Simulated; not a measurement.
# I4La4, PBE with spin-orbit coupling: a self-consistent calculation at fixed positions

Program: an electronic-structure code (development build), plane waves with its own PAW datasets. The cell is strained, with displaced atoms. It was generated, and needn't be a real material.

## Input

Lengths are in Å, energies in eV and positions fractional. Keys for the starting density, mixing and convergence are left out.

```yaml
crystal:
  lattice:
    - [5.573797, 3.544047, 0.002544]
    - [-1.775452, 3.401188, -0.085123]
    - [3.78297, -0.108969, 9.74905]
  atoms:
    - { symbol: I, position: [0.996738, 0.6306, 0.237944] }
    - { symbol: I, position: [0.569775, 0.018756, 0.259906] }
    - { symbol: I, position: [0.416372, 0.814691, 0.751069] }
    - { symbol: I, position: [0.922988, 0.402056, 0.778035] }
    - { symbol: La, position: [0.986794, 0.115887, 0.015182] }
    - { symbol: La, position: [0.465487, 0.633371, 0.024841] }
    - { symbol: La, position: [0.238874, 0.761634, 0.466315] }
    - { symbol: La, position: [0.679444, 0.267132, 0.517532] }
kpoints:
  mp_grid: { grid: [3, 5, 2], shift: [0.5, 0.0, 0.0] }
magnetization:
  noncollinear: true
  spin_orbit: true
scf:
  occupations: { method: fermi_dirac, width: 0.0679 }
hamiltonian:
  pseudopotentials: { kind: paw_fr }
  xc: pbe
basis:
  ecutwfc: 420
```

## Result

- Free energy: -55090.3349 eV per cell, -6886.2919 eV per atom (its zero depends on the PAW datasets)
- Energy extrapolated to zero smearing: -55090.2942 eV per cell
- Valence electrons: 112
- k-points at the start of the run: 16
- Spin: spinor wavefunctions, with every site's spin moment under 0.01 μB

Electrons near each atom are the smooth valence density's integral over a sphere (radii in Å: I 1.40, La 1.40). The spheres may overlap, only waves up to 11 Å⁻¹ are summed, and the values aren't ionic charges.

| Atom | Electrons |
|---|---|
| I 1 | 15.31 |
| I 2 | 15.32 |
| I 3 | 15.23 |
| I 4 | 15.18 |
| La 5 | 8.43 |
| La 6 | 8.34 |
| La 7 | 8.30 |
| La 8 | 8.37 |

Long-wave Fourier components of the smooth valence density, as its integral over the cell times exp(-iG·r), in electrons:

| h k l | d, Å | Re | Im |
|---|---|---|---|
| 0 0 1 | 9.698 | 3.27 | -3.60 |
| 1 0 1 | 6.239 | 11.9 | -0.96 |
| 1 0 0 | 6.225 | -1.18 | 4.11 |
| 0 0 2 | 4.849 | -25.7 | 2.34 |
| 1 0 2 | 4.620 | -1.80 | -4.02 |
| 1 0 -1 | 4.604 | 2.43 | 1.52 |
| 0 1 -1 | 3.780 | -7.54 | 8.69 |
| 0 1 0 | 3.717 | -1.07 | 11.7 |
| 1 1 0 | 3.433 | -3.84 | -11.4 |
| 0 1 -2 | 3.354 | 0.04 | -11.0 |
| 1 0 3 | 3.347 | -17.5 | -0.54 |
| 1 0 -2 | 3.337 | -2.56 | -6.31 |
| 2 0 1 | 3.291 | -8.15 | 2.22 |
| 1 1 -1 | 3.275 | -35.2 | -20.2 |

This state isn't known to be the ground state.
